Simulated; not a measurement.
# Pt3CoLa, a composed functional +U: a self-consistent calculation at fixed positions

Program: an electronic-structure code (development build), plane waves with its own PAW datasets. The cell is a known structure type with other elements put in, at an estimated volume. It was generated, and needn't be a real material.

## Input

Lengths are in Å, energies in eV and positions fractional. Keys for the starting density, mixing and convergence are left out.

```yaml
crystal:
  lattice:
    - [4.082733, 0.0, 0.0]
    - [0.0, 4.082733, 0.0]
    - [0.0, 0.0, 5.174846]
  atoms:
    - { symbol: Pt, position: [0.5, 0.5, 0.1201] }
    - { symbol: Co, position: [0.5, 0.5, 0.68] }
    - { symbol: Pt, position: [0.0, 0.5, 0.5209] }
    - { symbol: Pt, position: [0.5, 0.0, 0.5209] }
    - { symbol: La, position: [0.0, 0.0, 0.0] }
kpoints:
  mp_grid: { grid: [5, 5, 4], shift: [0.0, 0.0, 0.5] }
magnetization:
  spin_polarized: false
scf:
  occupations: { method: cold, width: 0.0857 }
  lower_state_search: "off"
hamiltonian:
  pseudopotentials: { kind: paw }
  xc: { exchange: r2scan, correlation: pbe }
  hubbard:
    projectors: all-electron-ortho-atomic
    sites: [{ species: Co, l: d, u_eff: 3.03 }]
basis:
  ecutwfc: 500
```

## Result

- Free energy: -48998.5792 eV per cell, -9799.7158 eV per atom (its zero depends on the PAW datasets)
- Energy extrapolated to zero smearing: -48998.5789 eV per cell
- Valence electrons: 82
- k-points at the start of the run: 12
- Spin: not polarised

Electrons near each atom are the smooth valence density's integral over a sphere (radii in Å: Pt 1.40, Co 1.39, La 1.40). The spheres may overlap, only waves up to 11 Å⁻¹ are summed, and the values aren't ionic charges.

| Atom | Electrons |
|---|---|
| Pt 1 | 17.23 |
| Co 2 | 18.31 |
| Pt 3 | 17.30 |
| Pt 4 | 17.30 |
| La 5 | 8.25 |

Eigenvalues of the Hubbard occupation matrices (for one spin):

- Co 2 3d: 0.60 0.70 0.86 0.86 0.96

Long-wave Fourier components of the smooth valence density, as its integral over the cell times exp(-iG·r), in electrons:

| h k l | d, Å | Re | Im |
|---|---|---|---|
| 0 0 1 | 5.175 | -17.8 | 7.47 |
| 0 1 0 | 4.083 | -21.9 | 0.00 |
| 1 0 0 | 4.083 | -21.9 | 0.00 |
| 0 1 1 | 3.205 | 1.48 | -3.94 |
| 0 1 -1 | 3.205 | 1.48 | 3.94 |
| 1 0 1 | 3.205 | 1.48 | -3.94 |
| 1 0 -1 | 3.205 | 1.48 | 3.94 |
| 1 1 0 | 2.887 | 5.60 | 0.00 |
| 1 -1 0 | 2.887 | 5.60 | 0.00 |
| 0 0 2 | 2.587 | 14.1 | -23.2 |
| 1 1 1 | 2.521 | 22.4 | 1.80 |
| 1 1 -1 | 2.521 | 22.4 | -1.80 |
| 1 -1 1 | 2.521 | 22.4 | 1.80 |
| 1 -1 -1 | 2.521 | 22.4 | -1.80 |

This state isn't known to be the ground state.
